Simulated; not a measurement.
# Hg2, PBE: a self-consistent calculation at fixed positions

Program: an electronic-structure code (development build), plane waves with its own PAW datasets. The system is an isolated atom, molecule or cluster in a periodic box.

## Input

Lengths are in Å, energies in eV and positions fractional. Keys for the starting density, mixing and convergence are left out.

```yaml
crystal:
  lattice:
    - [7.141747, 0.0, 0.0]
    - [0.0, 7.278393, 0.0]
    - [0.0, 0.0, 10.706028]
  atoms:
    - { symbol: Hg, position: [0.297363, 0.900267, 0.614468] }
    - { symbol: Hg, position: [0.369219, 0.001492, 0.844108] }
kpoints:
  mp_grid: { grid: [1, 1, 1], shift: [0.0, 0.0, 0.0] }
magnetization:
  spin_polarized: false
scf:
  occupations: { method: fermi_dirac }
  lower_state_search: "off"
hamiltonian:
  pseudopotentials: { kind: paw }
  xc: pbe
basis:
  ecutwfc: 420
```

## Result

- Free energy: -27626.1512 eV per cell, -13813.0756 eV per atom (its zero depends on the PAW datasets)
- Energy extrapolated to zero smearing: -27626.1512 eV per cell
- Valence electrons: 40
- k-points at the start of the run: 1
- Spin: not polarised

Electrons near each atom are the smooth valence density's integral over a sphere (radii in Å: Hg 1.40). The spheres may overlap, only waves up to 11 Å⁻¹ are summed, and the values aren't ionic charges.

| Atom | Electrons |
|---|---|
| Hg 1 | 18.56 |
| Hg 2 | 18.56 |

Long-wave Fourier components of the smooth valence density, as its integral over the cell times exp(-iG·r), in electrons:

| h k l | d, Å | Re | Im |
|---|---|---|---|
| 0 0 1 | 10.706 | -3.73 | 28.5 |
| 0 1 0 | 7.278 | 33.1 | 10.6 |
| 1 0 0 | 7.142 | -17.8 | -30.8 |
| 0 1 1 | 6.019 | -7.54 | 16.1 |
| 0 1 -1 | 6.019 | 5.74 | -31.8 |
| 1 0 1 | 5.941 | 18.9 | -7.82 |
| 1 0 -1 | 5.941 | -24.5 | 18.7 |
| 0 0 2 | 5.353 | -4.11 | -1.09 |
| 1 1 0 | 5.098 | -6.11 | -28.0 |
| 1 -1 0 | 5.098 | -24.7 | -22.5 |
| 1 1 1 | 4.603 | 9.64 | -0.82 |
| 1 1 -1 | 4.603 | -30.0 | 10.8 |
| 1 -1 1 | 4.603 | 20.0 | -16.9 |
| 1 -1 -1 | 4.603 | -12.7 | 18.2 |

This state isn't known to be the ground state.
